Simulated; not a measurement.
# Ba2S6Ti2, LDA +U: a self-consistent calculation at fixed positions

Program: an electronic-structure code (development build), plane waves with its own PAW datasets. The cell matches entry 2310546 of the Crystallography Open Database, at 0.981 times its volume per atom.

## Input

Lengths are in Å, energies in eV and positions fractional. Keys for the starting density, mixing and convergence are left out.

```yaml
crystal:
  lattice:
    - [6.7153199, 0.0, 0.0]
    - [-3.35765995, 5.81563795, 0.0]
    - [0.0, 0.0, 5.74150908]
  atoms:
    - { symbol: Ba, position: [0.6667, 0.3333, 0.25] }
    - { symbol: Ba, position: [0.3334, 0.6667, 0.75] }
    - { symbol: S, position: [0.1667, 0.8333, 0.25] }
    - { symbol: S, position: [0.3334, 0.1667, 0.75] }
    - { symbol: S, position: [0.1667, 0.3334, 0.25] }
    - { symbol: S, position: [0.8333, 0.1667, 0.75] }
    - { symbol: S, position: [0.6666, 0.8333, 0.25] }
    - { symbol: S, position: [0.8333, 0.6666, 0.75] }
    - { symbol: Ti, position: [0.0, 0.0, 0.5], spin: 1.0 }
    - { symbol: Ti, position: [0.0, 0.0, 0.0], spin: 1.0 }
kpoints:
  mp_grid: { grid: [3, 3, 3], shift: [0.0, 0.0, 0.0] }
magnetization:
  spin_polarized: true
scf:
  occupations: { method: fermi_dirac, width: 0.0618 }
hamiltonian:
  pseudopotentials: { kind: paw }
  xc: lda
  hubbard:
    projectors: all-electron-ortho-atomic
    sites: [{ species: Ti, l: d, u_eff: 6.77 }]
basis:
  ecutwfc: 420
```

## Result

- Free energy: -21682.1387 eV per cell, -2168.2139 eV per atom (its zero depends on the PAW datasets)
- Energy extrapolated to zero smearing: -21682.0970 eV per cell
- Valence electrons: 80
- k-points at the start of the run: 14 (the crystal's symmetry wasn't imposed)
- Spin: collinear
- Total spin moment of the cell: about 0.7 μB

Electrons near each atom are the smooth valence density's integral over a sphere (radii in Å: Ba 1.40, S 1.32, Ti 1.40). The spheres may overlap, only waves up to 11 Å⁻¹ are summed, and the values aren't ionic charges. The spin moments are the program's own, from other spheres that don't overlap.

| Atom | Electrons | Spin moment, μB |
|---|---|---|
| Ba 1 | 7.30 | 0.00 |
| Ba 2 | 7.30 | 0.00 |
| S 3 | 5.38 | -0.03 |
| S 4 | 5.38 | -0.03 |
| S 5 | 5.38 | -0.03 |
| S 6 | 5.38 | -0.03 |
| S 7 | 5.38 | -0.03 |
| S 8 | 5.38 | -0.03 |
| Ti 9 | 11.19 | 0.71 |
| Ti 10 | 11.10 | 0.06 |

Long-wave Fourier components of the smooth valence density, as its integral over the cell times exp(-iG·r), in electrons:

| h k l | d, Å | Re | Im |
|---|---|---|---|
| 0 1 0 | 5.816 | 18.0 | 0.00 |
| 1 0 0 | 5.816 | 18.0 | 0.00 |
| 1 -1 0 | 5.816 | 18.0 | 0.00 |
| 0 1 1 | 4.086 | -2.44 | 0.00 |
| 0 1 -1 | 4.086 | 2.30 | 0.00 |
| 1 0 1 | 4.086 | 2.30 | 0.00 |
| 1 0 -1 | 4.086 | -2.44 | 0.00 |
| 1 -1 1 | 4.086 | -2.44 | 0.00 |
| 1 -1 -1 | 4.086 | 2.30 | 0.00 |
| 1 1 0 | 3.358 | 17.4 | 0.00 |
| 1 -2 0 | 3.358 | 17.4 | 0.00 |
| 2 -1 0 | 3.358 | 17.4 | -0.01 |
| 0 2 0 | 2.908 | 3.35 | 0.00 |
| 2 0 0 | 2.908 | 3.35 | 0.00 |

This state isn't known to be the ground state.
